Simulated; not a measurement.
# Sn2Nb2Rh2, r2SCAN: a self-consistent calculation at fixed positions

Program: an electronic-structure code (development build), plane waves with its own PAW datasets. The cell is strained, with displaced atoms. It was generated, and needn't be a real material.

## Input

Lengths are in Å, energies in eV and positions fractional. Keys for the starting density, mixing and convergence are left out.

```yaml
crystal:
  lattice:
    - [-3.048666, 6.19186, 3.31573]
    - [3.063096, 0.106566, 3.117028]
    - [3.083365, 3.070131, 0.086297]
  atoms:
    - { symbol: Sn, position: [0.131241, 0.406177, 0.252947] }
    - { symbol: Sn, position: [0.653478, 0.895483, 0.199545] }
    - { symbol: Nb, position: [0.052889, 0.066925, 0.922097] }
    - { symbol: Nb, position: [0.489397, 0.448331, 0.026355] }
    - { symbol: Rh, position: [0.246568, 0.789353, 0.491709] }
    - { symbol: Rh, position: [0.730416, 0.190163, 0.472481] }
kpoints:
  mp_grid: { grid: [3, 5, 5], shift: [0.5, 0.0, 0.5] }
magnetization:
  spin_polarized: false
scf:
  occupations: { method: fermi_dirac, width: 0.0393 }
  lower_state_search: "off"
hamiltonian:
  pseudopotentials: { kind: paw }
  xc: r2scan
basis:
  ecutwfc: 500
```

## Result

- Free energy: -34031.2901 eV per cell, -5671.8817 eV per atom (its zero depends on the PAW datasets)
- Energy extrapolated to zero smearing: -34031.2753 eV per cell
- Valence electrons: 88
- k-points at the start of the run: 38
- Spin: not polarised

Electrons near each atom are the smooth valence density's integral over a sphere (radii in Å: Sn 1.40, Nb 1.40, Rh 1.40). The spheres may overlap, only waves up to 11 Å⁻¹ are summed, and the values aren't ionic charges.

| Atom | Electrons |
|---|---|
| Sn 1 | 13.06 |
| Sn 2 | 12.83 |
| Nb 3 | 11.47 |
| Nb 4 | 11.28 |
| Rh 5 | 16.43 |
| Rh 6 | 16.41 |

Long-wave Fourier components of the smooth valence density, as the integral over the cell of the density times exp(-iG·r), in electrons:

| h k l | d, Å | Re | Im |
|---|---|---|---|
| 1 0 0 | 7.247 | -0.81 | -3.49 |
| 0 1 1 | 3.730 | -6.18 | 0.37 |
| 0 1 0 | 3.680 | 7.03 | -5.00 |
| 1 0 1 | 3.642 | 1.27 | 3.88 |
| 1 1 1 | 3.635 | -3.76 | 12.7 |
| 2 0 0 | 3.624 | -13.9 | -25.8 |
| 0 0 1 | 3.503 | -6.59 | -18.2 |
| 1 -1 0 | 3.472 | -8.88 | 16.6 |
| 1 1 0 | 3.119 | 15.8 | 5.28 |
| 1 -1 -1 | 3.070 | 17.8 | -4.03 |
| 2 0 1 | 3.052 | 17.7 | 5.21 |
| 2 1 1 | 2.917 | 8.84 | -3.35 |
| 1 0 -1 | 2.821 | -3.92 | -2.95 |
| 2 -1 0 | 2.772 | -5.84 | 1.28 |

This state isn't known to be the ground state.
